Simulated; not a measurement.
# VO, PBE +U: a self-consistent calculation at fixed positions

Program: an electronic-structure code (development build), plane waves with its own PAW datasets. The cell is a known structure type with other elements put in, at an estimated volume. It was generated, and needn't be a real material.

## Input

Lengths are in Å, energies in eV and positions fractional. Keys for the starting density, mixing and convergence are left out.

```yaml
crystal:
  lattice:
    - [0.0, 2.19666368, 2.19666368]
    - [2.19666368, 0.0, 2.19666368]
    - [2.19666368, 2.19666368, 0.0]
  atoms:
    - { symbol: V, position: [0.0, 0.0, 0.0], spin: 3.0 }
    - { symbol: O, position: [0.5, 0.5, 0.5] }
kpoints:
  mp_grid: { grid: [7, 7, 7], shift: [0.0, 0.0, 0.0] }
magnetization:
  spin_polarized: true
scf:
  occupations: { method: fermi_dirac, width: 0.0335 }
hamiltonian:
  pseudopotentials: { kind: paw }
  xc: pbe
  hubbard:
    projectors: all-electron-ortho-atomic
    sites: [{ species: V, l: d, u_eff: 2.76 }]
basis:
  ecutwfc: 420
```

## Result

- Free energy: -3479.1519 eV per cell, -1739.5759 eV per atom (its zero depends on the PAW datasets)
- Energy extrapolated to zero smearing: -3479.1519 eV per cell
- Valence electrons: 19
- k-points at the start of the run: 20
- Spin: collinear
- Total spin moment of the cell: about 3.0 μB

Electrons near each atom are the smooth valence density's integral over a sphere (radii in Å: V 1.40, O 0.95). The spheres may overlap, only waves up to 11 Å⁻¹ are summed, and the values aren't ionic charges. The spin moments are the program's own, from other spheres that don't overlap.

| Atom | Electrons | Spin moment, μB |
|---|---|---|
| V 1 | 12.23 | 2.31 |
| O 2 | 5.74 | 0.06 |

Eigenvalues of the Hubbard occupation matrices (spin up; spin down):

- V 1 3d: 0.14 0.14 0.99 0.99 0.99; 0.04 0.04 0.04 0.12 0.12

Long-wave Fourier components of the smooth valence density, as its integral over the cell times exp(-iG·r), in electrons:

| h k l | d, Å | Re | Im |
|---|---|---|---|
| 0 0 1 | 2.537 | 3.44 | 0.00 |
| 0 1 0 | 2.537 | 3.44 | 0.00 |
| 1 0 0 | 2.537 | 3.44 | 0.00 |
| 1 1 1 | 2.537 | 3.44 | 0.00 |
| 0 1 1 | 2.197 | 9.87 | 0.00 |
| 1 0 1 | 2.197 | 9.87 | 0.00 |
| 1 1 0 | 2.197 | 9.87 | 0.00 |
| 0 1 -1 | 1.553 | 6.02 | 0.00 |
| 1 0 -1 | 1.553 | 6.02 | 0.00 |
| 1 1 2 | 1.553 | 6.02 | 0.00 |
| 1 -1 0 | 1.553 | 6.02 | 0.00 |
| 1 2 1 | 1.553 | 6.02 | 0.00 |
| 2 1 1 | 1.553 | 6.02 | 0.00 |
| 0 1 2 | 1.325 | 1.61 | 0.00 |

This state isn't known to be the ground state.
